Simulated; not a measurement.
# F2Ba2O2Pd, r2SCAN: a self-consistent calculation at fixed positions

Program: an electronic-structure code (development build), plane waves with its own PAW datasets. The cell is strained, with displaced atoms. It was generated, and needn't be a real material.

## Input

Lengths are in Å, energies in eV and positions fractional. Keys for the starting density, mixing and convergence are left out.

```yaml
crystal:
  lattice:
    - [0.0264, 4.197115, -0.014171]
    - [4.280385, 0.0264, 0.050788]
    - [2.067233, 2.135797, -7.100797]
  atoms:
    - { symbol: F, position: [0.75775, 0.195082, 0.506096] }
    - { symbol: F, position: [0.242509, 0.783388, 0.497942] }
    - { symbol: Ba, position: [0.34559, 0.345952, 0.275959] }
    - { symbol: Ba, position: [0.623671, 0.664476, 0.750454] }
    - { symbol: O, position: [0.478734, 0.985546, 0.997112] }
    - { symbol: O, position: [0.994807, 0.467937, 0.992612] }
    - { symbol: Pd, position: [0.02658, 0.0397, 0.995485] }
kpoints:
  mp_grid: { grid: [5, 4, 3], shift: [0.5, 0.0, 0.0] }
magnetization:
  spin_polarized: false
scf:
  occupations: { method: fermi_dirac }
  lower_state_search: "off"
hamiltonian:
  pseudopotentials: { kind: paw }
  xc: r2scan
basis:
  ecutwfc: 500
```

## Result

- Free energy: -21678.8470 eV per cell, -3096.9781 eV per atom (its zero depends on the PAW datasets)
- Energy extrapolated to zero smearing: -21678.8395 eV per cell
- Valence electrons: 64
- k-points at the start of the run: 31
- Spin: not polarised

Electrons near each atom are the smooth valence density's integral over a sphere (radii in Å: F 0.96, Ba 1.40, O 0.95, Pd 1.40). The spheres may overlap, only waves up to 11 Å⁻¹ are summed, and the values aren't ionic charges.

| Atom | Electrons |
|---|---|
| F 1 | 6.74 |
| F 2 | 6.73 |
| Ba 3 | 7.37 |
| Ba 4 | 7.40 |
| O 5 | 5.67 |
| O 6 | 5.71 |
| Pd 7 | 17.65 |

Long-wave Fourier components of the smooth valence density, as the integral over the cell of the density times exp(-iG·r), in electrons:

| h k l | d, Å | Re | Im |
|---|---|---|---|
| 0 0 1 | 7.117 | 13.1 | 1.15 |
| 0 1 0 | 4.125 | 11.2 | -3.58 |
| 0 1 1 | 4.071 | 2.10 | -3.00 |
| 1 0 1 | 4.033 | 5.27 | -2.40 |
| 1 0 0 | 4.018 | 7.51 | -3.47 |
| 0 0 2 | 3.559 | 26.0 | 2.52 |
| 0 1 -1 | 3.216 | 15.1 | -3.63 |
| 1 0 2 | 3.155 | 18.8 | -1.94 |
| 0 1 2 | 3.140 | 19.3 | -3.91 |
| 1 0 -1 | 3.133 | 17.4 | -1.83 |
| 1 1 1 | 3.015 | -2.13 | -7.54 |
| 1 -1 0 | 2.978 | -1.24 | 3.13 |
| 1 1 0 | 2.788 | 10.3 | -5.84 |
| 1 -1 1 | 2.768 | 11.1 | 0.62 |

This state isn't known to be the ground state.
